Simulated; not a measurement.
# Pd2Tl4, a composed functional: a self-consistent calculation at fixed positions

Program: an electronic-structure code (development build), plane waves with its own PAW datasets. The cell matches entry 1524515 of the Crystallography Open Database, at 1.013 times its volume per atom.

## Input

Lengths are in Å, energies in eV and positions fractional. Keys for the starting density, mixing and convergence are left out.

```yaml
crystal:
  lattice:
    - [-3.37038561, 3.37038561, 2.8863195]
    - [3.37038561, -3.37038561, 2.8863195]
    - [3.37038561, 3.37038561, -2.8863195]
  atoms:
    - { symbol: Pd, position: [0.25, 0.25, 0.0] }
    - { symbol: Pd, position: [0.75, 0.75, 0.0] }
    - { symbol: Tl, position: [0.6656, 0.1656, 0.8312] }
    - { symbol: Tl, position: [0.1656, 0.3344, 0.5] }
    - { symbol: Tl, position: [0.3344, 0.8344, 0.1688] }
    - { symbol: Tl, position: [0.8344, 0.6656, 0.5] }
kpoints:
  mp_grid: { grid: [4, 4, 4], shift: [0.0, 0.0, 0.0] }
magnetization:
  spin_polarized: false
scf:
  occupations: { method: fermi_dirac }
  lower_state_search: "off"
hamiltonian:
  pseudopotentials: { kind: paw }
  xc: { exchange: { rpbe: 0.45, slater: 0.55 }, correlation: pbesol }
basis:
  ecutwfc: 420
```

## Result

- Free energy: -58776.0016 eV per cell, -9796.0003 eV per atom (its zero depends on the PAW datasets)
- Energy extrapolated to zero smearing: -58775.9245 eV per cell
- Valence electrons: 88
- k-points at the start of the run: 13
- Spin: not polarised

Electrons near each atom are the smooth valence density's integral over a sphere (radii in Å: Pd 1.40, Tl 1.40). The spheres may overlap, only waves up to 11 Å⁻¹ are summed, and the values aren't ionic charges.

| Atom | Electrons |
|---|---|
| Pd 1 | 17.27 |
| Pd 2 | 17.27 |
| Tl 3 | 11.31 |
| Tl 4 | 11.31 |
| Tl 5 | 11.31 |
| Tl 6 | 11.31 |

Long-wave Fourier components of the smooth valence density, as its integral over the cell times exp(-iG·r), in electrons:

| h k l | d, Å | Re | Im |
|---|---|---|---|
| 1 -1 0 | 4.766 | 20.0 | 0.00 |
| 0 0 1 | 4.766 | 20.0 | 0.00 |
| 1 -1 1 | 3.370 | 10.3 | 0.00 |
| 1 -1 -1 | 3.370 | 10.3 | 0.00 |
| 1 1 -1 | 2.886 | 3.80 | 0.00 |
| 0 1 1 | 2.672 | 18.1 | 0.00 |
| 0 1 -2 | 2.672 | -18.1 | 0.00 |
| 1 0 1 | 2.672 | -18.1 | 0.00 |
| 1 0 -2 | 2.672 | 18.1 | 0.00 |
| 1 -2 0 | 2.672 | -18.1 | 0.00 |
| 1 -2 1 | 2.672 | 18.1 | 0.00 |
| 2 -1 0 | 2.672 | 18.1 | 0.00 |
| 2 -1 -1 | 2.672 | -18.1 | 0.00 |
| 0 2 -1 | 2.469 | -24.9 | 0.00 |

This state isn't known to be the ground state.
